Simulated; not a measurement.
# Rb2Br4Se2Pd2O6, PBE: a self-consistent calculation at fixed positions

Program: an electronic-structure code (development build), plane waves with its own PAW datasets. The cell is a stack of two films. It was generated, and needn't be a real material.

## Input

Lengths are in Å, energies in eV and positions fractional. Keys for the starting density, mixing and convergence are left out.

```yaml
crystal:
  lattice:
    - [4.059532, -0.002714, 0.001188]
    - [-1.391559, -6.408152, 0.062445]
    - [0.004166, -0.136327, 14.249306]
  atoms:
    - { symbol: Rb, position: [0.988049, 0.634495, 0.139195] }
    - { symbol: Rb, position: [0.457548, 0.545976, 0.422133] }
    - { symbol: Br, position: [0.357072, 0.37383, 0.210346] }
    - { symbol: Br, position: [0.815773, 0.283562, 0.492873] }
    - { symbol: Br, position: [0.61501, 0.895492, 0.070389] }
    - { symbol: Br, position: [0.074195, 0.799191, 0.350528] }
    - { symbol: Se, position: [0.315184, 0.088892, 0.608339] }
    - { symbol: Se, position: [0.200886, 0.429281, 0.809138] }
    - { symbol: Pd, position: [0.758324, 0.747481, 0.91041] }
    - { symbol: Pd, position: [0.75252, 0.758176, 0.713338] }
    - { symbol: O, position: [0.052993, 0.04481, 0.929381] }
    - { symbol: O, position: [0.467533, 0.467285, 0.723595] }
    - { symbol: O, position: [0.461527, 0.472213, 0.893726] }
    - { symbol: O, position: [0.053769, 0.042649, 0.690354] }
    - { symbol: O, position: [0.470649, 0.806112, 0.608871] }
    - { symbol: O, position: [0.039239, 0.692395, 0.809653] }
kpoints:
  mp_grid: { grid: [5, 3, 2], shift: [0.0, 0.5, 0.5] }
magnetization:
  spin_polarized: false
scf:
  occupations: { method: fermi_dirac }
  lower_state_search: "off"
hamiltonian:
  pseudopotentials: { kind: paw }
  xc: pbe
basis:
  ecutwfc: 420
```

## Result

- Free energy: -45943.9229 eV per cell, -2871.4952 eV per atom (its zero depends on the PAW datasets)
- Energy extrapolated to zero smearing: -45943.6816 eV per cell
- Valence electrons: 150
- k-points at the start of the run: 15
- Spin: not polarised

Electrons near each atom are the smooth valence density's integral over a sphere (radii in Å: Rb 1.40, Br 1.40, Se 1.40, Pd 1.40, O 0.95). The spheres may overlap, only waves up to 11 Å⁻¹ are summed, and the values aren't ionic charges.

| Atom | Electrons |
|---|---|
| Rb 1 | 7.65 |
| Rb 2 | 7.65 |
| Br 3 | 6.07 |
| Br 4 | 6.13 |
| Br 5 | 6.04 |
| Br 6 | 6.09 |
| Se 7 | 15.90 |
| Se 8 | 16.96 |
| Pd 9 | 17.51 |
| Pd 10 | 17.75 |
| O 11 | 5.29 |
| O 12 | 5.86 |
| O 13 | 5.90 |
| O 14 | 5.89 |
| O 15 | 5.52 |
| O 16 | 5.72 |

Long-wave Fourier components of the smooth valence density, as its integral over the cell times exp(-iG·r), in electrons:

| h k l | d, Å | Re | Im |
|---|---|---|---|
| 0 0 1 | 14.247 | 3.79 | 51.8 |
| 0 0 2 | 7.124 | -17.4 | 3.34 |
| 0 1 0 | 6.408 | -11.2 | 30.6 |
| 0 1 1 | 5.887 | -22.0 | 17.3 |
| 0 1 -1 | 5.802 | 0.50 | 13.8 |
| 0 1 2 | 4.811 | 8.85 | -33.3 |
| 0 0 3 | 4.749 | -2.58 | 2.03 |
| 0 1 -2 | 4.719 | 24.4 | 19.2 |
| 1 0 0 | 3.968 | -0.82 | -3.02 |
| 0 1 3 | 3.851 | 38.8 | 31.0 |
| 1 0 1 | 3.827 | 11.0 | 11.7 |
| 1 0 -1 | 3.818 | 12.1 | 11.9 |
| 0 1 -3 | 3.781 | 23.0 | -7.72 |
| 1 -1 0 | 3.747 | 44.3 | -0.77 |

This state isn't known to be the ground state.
